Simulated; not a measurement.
# Cr2Cl3, r2SCAN: a self-consistent calculation at fixed positions

Program: an electronic-structure code (development build), plane waves with its own PAW datasets. The cell is a crystal's, with a point defect. It was generated, and needn't be a real material.

## Input

Lengths are in Å, energies in eV and positions fractional. Keys for the starting density, mixing and convergence are left out.

```yaml
crystal:
  lattice:
    - [5.851604, -0.004701, 0.006639]
    - [-0.005213, 6.477214, -0.002723]
    - [0.003876, -0.001434, 3.407256]
  atoms:
    - { symbol: Cr, position: [0.021289, 0.008352, 0.000269] }
    - { symbol: Cr, position: [0.509794, 0.478774, 0.519754] }
    - { symbol: Cl, position: [0.695475, 0.604211, 0.995761] }
    - { symbol: Cl, position: [0.784772, 0.126638, 0.558032] }
    - { symbol: Cl, position: [0.19815, 0.887471, 0.512295] }
kpoints:
  mp_grid: { grid: [3, 3, 5], shift: [0.0, 0.5, 0.0] }
magnetization:
  spin_polarized: false
scf:
  occupations: { method: gaussian, width: 0.0221 }
  lower_state_search: "off"
hamiltonian:
  pseudopotentials: { kind: paw }
  xc: r2scan
basis:
  ecutwfc: 500
```

## Result

- Free energy: -10013.3948 eV per cell, -2002.6790 eV per atom (its zero depends on the PAW datasets)
- Energy extrapolated to zero smearing: -10013.3932 eV per cell
- Valence electrons: 49
- k-points at the start of the run: 23
- Spin: not polarised

Electrons near each atom are the smooth valence density's integral over a sphere (radii in Å: Cr 1.40, Cl 1.28). The spheres may overlap, only waves up to 11 Å⁻¹ are summed, and the values aren't ionic charges.

| Atom | Electrons |
|---|---|
| Cr 1 | 13.68 |
| Cr 2 | 13.23 |
| Cl 3 | 6.40 |
| Cl 4 | 6.33 |
| Cl 5 | 6.45 |

Long-wave Fourier components of the smooth valence density, as its integral over the cell times exp(-iG·r), in electrons:

| h k l | d, Å | Re | Im |
|---|---|---|---|
| 0 1 0 | 6.477 | 4.14 | 0.95 |
| 1 0 0 | 5.852 | 1.11 | 4.84 |
| 1 -1 0 | 4.346 | 21.8 | -6.32 |
| 1 1 0 | 4.339 | 29.2 | -6.12 |
| 0 0 1 | 3.407 | -3.54 | 3.17 |
| 0 2 0 | 3.239 | 20.8 | -2.23 |
| 0 1 -1 | 3.017 | 9.99 | 3.02 |
| 0 1 1 | 3.014 | 11.6 | 2.76 |
| 1 0 1 | 2.947 | 14.3 | 0.54 |
| 1 0 -1 | 2.942 | 16.4 | 2.17 |
| 2 0 0 | 2.926 | 9.87 | -6.52 |
| 1 -2 0 | 2.836 | -8.78 | 1.54 |
| 1 2 0 | 2.832 | 8.70 | -2.19 |
| 1 -1 1 | 2.684 | 4.76 | 0.34 |

This state isn't known to be the ground state.
